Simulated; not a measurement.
# Ge2Ti2Y2, PBE: a self-consistent calculation at fixed positions

Program: an electronic-structure code (development build), plane waves with its own PAW datasets. The cell matches entry 1521602 of the Crystallography Open Database, at 1.025 times its volume per atom.

## Input

Lengths are in Å, energies in eV and positions fractional. Keys for the starting density, mixing and convergence are left out.

```yaml
crystal:
  lattice:
    - [0.0, 4.082849, 0.0]
    - [4.082849, 0.0, 0.0]
    - [2.041424, 2.041424, -7.692777]
  atoms:
    - { symbol: Ge, position: [0.136, 0.136, 0.728] }
    - { symbol: Ge, position: [0.864, 0.864, 0.272] }
    - { symbol: Ti, position: [0.5, 0.0, 0.0] }
    - { symbol: Ti, position: [0.0, 0.5, 0.0] }
    - { symbol: "Y", position: [0.333, 0.333, 0.334] }
    - { symbol: "Y", position: [0.667, 0.667, 0.666] }
kpoints:
  mp_grid: { grid: [5, 5, 3], shift: [0.5, 0.5, 0.0] }
magnetization:
  spin_polarized: true
  magnetic_field: 199.81
scf:
  occupations: { method: gaussian, width: 0.1443 }
hamiltonian:
  pseudopotentials: { kind: paw }
  xc: pbe
basis:
  ecutwfc: 420
```

## Result

- Free energy: -21290.5702 eV per cell, -3548.4284 eV per atom (its zero depends on the PAW datasets)
- Energy extrapolated to zero smearing: -21290.5433 eV per cell
- Valence electrons: 74
- k-points at the start of the run: 24
- Spin: collinear
- Total spin moment of the cell: about 3.0 μB

Electrons near each atom are the smooth valence density's integral over a sphere (radii in Å: Ge 1.40, Ti 1.40, Y 1.40). The spheres may overlap, only waves up to 11 Å⁻¹ are summed, and the values aren't ionic charges. The spin moments are the program's own, from other spheres that don't overlap.

| Atom | Electrons | Spin moment, μB |
|---|---|---|
| Ge 1 | 13.10 | -0.02 |
| Ge 2 | 13.10 | -0.02 |
| Ti 3 | 10.77 | 0.93 |
| Ti 4 | 10.77 | 0.93 |
| Y 5 | 8.90 | 0.12 |
| Y 6 | 8.90 | 0.12 |

Long-wave Fourier components of the smooth valence density, as its integral over the cell times exp(-iG·r), in electrons:

| h k l | d, Å | Re | Im |
|---|---|---|---|
| 0 0 1 | 7.693 | 8.68 | 0.00 |
| 1 0 0 | 3.946 | 7.70 | 0.00 |
| 0 1 0 | 3.946 | 7.70 | 0.00 |
| 0 1 1 | 3.946 | 7.70 | 0.00 |
| 1 0 1 | 3.946 | 7.70 | 0.00 |
| 0 0 2 | 3.846 | -10.6 | 0.00 |
| 1 0 -1 | 3.194 | -5.73 | 0.00 |
| 0 1 -1 | 3.194 | -5.73 | 0.00 |
| 0 1 2 | 3.194 | -5.73 | 0.00 |
| 1 0 2 | 3.194 | -5.73 | 0.00 |
| 1 1 1 | 2.887 | 14.9 | 0.00 |
| 1 -1 0 | 2.887 | 14.9 | 0.00 |
| 1 1 0 | 2.703 | -20.4 | 0.00 |
| 1 1 2 | 2.703 | -20.4 | 0.00 |

This state isn't known to be the ground state.
